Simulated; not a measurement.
# Ag2Y2, a composed functional: a self-consistent calculation at fixed positions

Program: an electronic-structure code (development build), plane waves with its own PAW datasets. The cell is strained, with displaced atoms. It was generated, and needn't be a real material.

## Input

Lengths are in Å, energies in eV and positions fractional. Keys for the starting density, mixing and convergence are left out.

```yaml
crystal:
  lattice:
    - [3.525834, -0.005137, -3.746163]
    - [0.033882, 3.62965, 0.03902]
    - [3.465906, 0.072902, 3.686235]
  atoms:
    - { symbol: Ag, position: [0.948591, 0.954035, 0.002367] }
    - { symbol: Ag, position: [0.489317, 0.032696, 0.542385] }
    - { symbol: "Y", position: [0.032116, 0.561135, 0.490319] }
    - { symbol: "Y", position: [0.490932, 0.534259, 0.065776] }
kpoints:
  mp_grid: { grid: [4, 5, 4], shift: [0.0, 0.5, 0.5] }
magnetization:
  spin_polarized: false
scf:
  occupations: { method: fermi_dirac }
  lower_state_search: "off"
hamiltonian:
  pseudopotentials: { kind: paw }
  xc: { exchange: rpbe, correlation: pbe }
basis:
  ecutwfc: 420
```

## Result

- Free energy: -22908.7872 eV per cell, -5727.1968 eV per atom (its zero depends on the PAW datasets)
- Energy extrapolated to zero smearing: -22908.7366 eV per cell
- Valence electrons: 60
- k-points at the start of the run: 40
- Spin: not polarised

Electrons near each atom are the smooth valence density's integral over a sphere (radii in Å: Ag 1.40, Y 1.40). The spheres may overlap, only waves up to 11 Å⁻¹ are summed, and the values aren't ionic charges.

| Atom | Electrons |
|---|---|
| Ag 1 | 18.16 |
| Ag 2 | 18.15 |
| Y 3 | 8.88 |
| Y 4 | 8.87 |

Long-wave Fourier components of the smooth valence density, as the integral over the cell of the density times exp(-iG·r), in electrons:

| h k l | d, Å | Re | Im |
|---|---|---|---|
| 1 0 0 | 5.135 | -0.97 | 1.99 |
| 0 0 1 | 5.049 | -0.09 | 0.29 |
| 1 0 -1 | 3.715 | 15.2 | 8.29 |
| 0 1 0 | 3.628 | 15.6 | 4.92 |
| 1 0 1 | 3.495 | 15.2 | 4.49 |
| 0 1 1 | 2.987 | 1.60 | 10.5 |
| 1 -1 0 | 2.964 | 0.36 | -2.57 |
| 1 1 0 | 2.962 | -1.39 | 10.9 |
| 0 1 -1 | 2.907 | -0.94 | -0.12 |
| 1 -1 -1 | 2.624 | 28.7 | 9.66 |
| 1 1 -1 | 2.568 | 27.4 | 6.41 |
| 2 0 0 | 2.567 | 27.9 | 6.95 |
| 1 1 1 | 2.542 | 26.3 | -2.55 |
| 0 0 2 | 2.524 | 27.2 | -8.42 |

This state isn't known to be the ground state.
